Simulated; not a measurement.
# Lu2Ni2O8, a composed functional: a self-consistent calculation at fixed positions

Program: an electronic-structure code (development build), plane waves with its own PAW datasets. The cell is a known structure type with other elements put in, at an estimated volume. It was generated, and needn't be a real material.

## Input

Lengths are in Å, energies in eV and positions fractional. Keys for the starting density, mixing and convergence are left out.

```yaml
crystal:
  lattice:
    - [-3.52621477, 3.52621477, 3.11121867]
    - [3.52621477, -3.52621477, 3.11121867]
    - [3.52621477, 3.52621477, -3.11121867]
  atoms:
    - { symbol: Lu, position: [0.0, 0.0, 0.0] }
    - { symbol: Lu, position: [0.75, 0.25, 0.5] }
    - { symbol: Ni, position: [0.5, 0.5, 0.0] }
    - { symbol: Ni, position: [0.25, 0.75, 0.5] }
    - { symbol: O, position: [0.514, 0.332, 0.182] }
    - { symbol: O, position: [0.082, 0.4, 0.318] }
    - { symbol: O, position: [0.15, 0.332, 0.818] }
    - { symbol: O, position: [0.082, 0.764, 0.682] }
    - { symbol: O, position: [0.236, 0.918, 0.318] }
    - { symbol: O, position: [0.668, 0.486, 0.818] }
    - { symbol: O, position: [0.6, 0.918, 0.682] }
    - { symbol: O, position: [0.668, 0.85, 0.182] }
kpoints:
  mp_grid: { grid: [4, 4, 4], shift: [0.5, 0.5, 0.5] }
magnetization:
  spin_polarized: false
scf:
  occupations: { method: fermi_dirac }
  lower_state_search: "off"
hamiltonian:
  pseudopotentials: { kind: paw }
  xc: { exchange: { rpw86: 0.48, pbe: 0.52 }, correlation: pbe }
basis:
  ecutwfc: 420
```

## Result

- Free energy: -45797.1880 eV per cell, -3816.4323 eV per atom (its zero depends on the PAW datasets)
- Energy extrapolated to zero smearing: -45797.0641 eV per cell
- Valence electrons: 134
- k-points at the start of the run: 11
- Spin: not polarised

Electrons near each atom are the smooth valence density's integral over a sphere (radii in Å: Lu 1.40, Ni 1.38, O 0.95). The spheres may overlap, only waves up to 11 Å⁻¹ are summed, and the values aren't ionic charges.

| Atom | Electrons |
|---|---|
| Lu 1 | 22.87 |
| Lu 2 | 22.87 |
| Ni 3 | 20.50 |
| Ni 4 | 20.50 |
| O 5 | 5.70 |
| O 6 | 5.70 |
| O 7 | 5.70 |
| O 8 | 5.70 |
| O 9 | 5.70 |
| O 10 | 5.70 |
| O 11 | 5.70 |
| O 12 | 5.70 |

Long-wave Fourier components of the smooth valence density, as its integral over the cell times exp(-iG·r), in electrons:

| h k l | d, Å | Re | Im |
|---|---|---|---|
| 0 1 0 | 4.666 | 3.18 | -3.18 |
| 0 1 -1 | 4.666 | 3.18 | 3.18 |
| 1 0 0 | 4.666 | 3.18 | 3.18 |
| 1 0 -1 | 4.666 | 3.18 | -3.18 |
| 1 -1 1 | 3.526 | 72.2 | 0.00 |
| 1 -1 -1 | 3.526 | 72.2 | 0.00 |
| 0 1 1 | 2.813 | -3.24 | -3.24 |
| 0 1 -2 | 2.813 | -3.24 | 3.24 |
| 1 0 1 | 2.813 | -3.24 | 3.24 |
| 1 0 -2 | 2.813 | -3.24 | -3.24 |
| 1 -2 0 | 2.813 | -3.24 | 3.24 |
| 1 -2 1 | 2.813 | -3.24 | -3.24 |
| 2 -1 0 | 2.813 | -3.24 | 3.24 |
| 2 -1 -1 | 2.813 | -3.24 | -3.24 |

This state isn't known to be the ground state.
